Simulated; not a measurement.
# NiB7P8, PBE +U: a self-consistent calculation at fixed positions

Program: an electronic-structure code (development build), plane waves with its own PAW datasets. The cell is a crystal's, with a point defect. It was generated, and needn't be a real material.

## Input

Lengths are in Å, energies in eV and positions fractional. Keys for the starting density, mixing and convergence are left out.

```yaml
crystal:
  lattice:
    - [0.0, 4.52334316, 4.52334316]
    - [4.52334316, 0.0, 4.52334316]
    - [4.52334316, 4.52334316, 0.0]
  atoms:
    - { symbol: Ni, position: [0.0, 0.0, 0.0], spin: 2.0 }
    - { symbol: B, position: [0.0, 0.0, 0.5] }
    - { symbol: B, position: [0.0, 0.5, 0.0] }
    - { symbol: B, position: [0.0, 0.5, 0.5] }
    - { symbol: B, position: [0.5, 0.0, 0.0] }
    - { symbol: B, position: [0.5, 0.0, 0.5] }
    - { symbol: B, position: [0.5, 0.5, 0.0] }
    - { symbol: B, position: [0.5, 0.5, 0.5] }
    - { symbol: P, position: [0.125, 0.125, 0.125] }
    - { symbol: P, position: [0.125, 0.125, 0.625] }
    - { symbol: P, position: [0.125, 0.625, 0.125] }
    - { symbol: P, position: [0.125, 0.625, 0.625] }
    - { symbol: P, position: [0.625, 0.125, 0.125] }
    - { symbol: P, position: [0.625, 0.125, 0.625] }
    - { symbol: P, position: [0.625, 0.625, 0.125] }
    - { symbol: P, position: [0.625, 0.625, 0.625] }
kpoints:
  mp_grid: { grid: [4, 4, 4], shift: [0.0, 0.0, 0.0] }
magnetization:
  spin_polarized: true
scf:
  occupations: { method: fermi_dirac, width: 0.0301 }
hamiltonian:
  pseudopotentials: { kind: paw }
  xc: pbe
  hubbard:
    projectors: all-electron-ortho-atomic
    sites: [{ species: Ni, l: d, u_eff: 6.18 }]
basis:
  ecutwfc: 420
total_charge: -1
```

## Result

- Free energy: -12966.9821 eV per cell, -810.4364 eV per atom (its zero depends on the PAW datasets)
- Energy extrapolated to zero smearing: -12966.9739 eV per cell
- Valence electrons: 80
- k-points at the start of the run: 8
- Spin: collinear, with every site's spin moment under 0.01 μB

Electrons near each atom are the smooth valence density's integral over a sphere (radii in Å: Ni 1.38, B 1.15, P 1.39). The spheres may overlap, only waves up to 11 Å⁻¹ are summed, and the values aren't ionic charges.

| Atom | Electrons |
|---|---|
| Ni 1 | 19.49 |
| B 2 | 3.34 |
| B 3 | 3.34 |
| B 4 | 3.34 |
| B 5 | 3.34 |
| B 6 | 3.34 |
| B 7 | 3.34 |
| B 8 | 3.32 |
| P 9 | 5.60 |
| P 10 | 5.60 |
| P 11 | 5.60 |
| P 12 | 5.26 |
| P 13 | 5.60 |
| P 14 | 5.26 |
| P 15 | 5.26 |
| P 16 | 5.26 |

Eigenvalues of the Hubbard occupation matrices (spin up; spin down):

- Ni 1 3d: 0.89 0.89 0.89 0.94 0.94; 0.89 0.89 0.89 0.94 0.94

Long-wave Fourier components of the smooth valence density, as its integral over the cell times exp(-iG·r), in electrons:

| h k l | d, Å | Re | Im |
|---|---|---|---|
| 0 0 1 | 5.223 | 14.1 | -0.08 |
| 0 1 0 | 5.223 | 14.1 | -0.08 |
| 1 0 0 | 5.223 | 14.1 | -0.08 |
| 1 1 1 | 5.223 | 14.1 | 0.08 |
| 0 1 1 | 4.523 | 13.7 | 0.00 |
| 1 0 1 | 4.523 | 13.7 | 0.00 |
| 1 1 0 | 4.523 | 13.7 | 0.00 |
| 1 2 1 | 3.199 | 12.6 | 0.00 |
| 2 1 1 | 3.199 | 12.6 | 0.00 |
| 0 1 -1 | 3.199 | 12.6 | 0.00 |
| 1 0 -1 | 3.199 | 12.6 | 0.00 |
| 1 1 2 | 3.199 | 12.6 | 0.00 |
| 1 -1 0 | 3.199 | 12.6 | 0.00 |
| 0 1 2 | 2.728 | 11.8 | 0.05 |

This state isn't known to be the ground state.
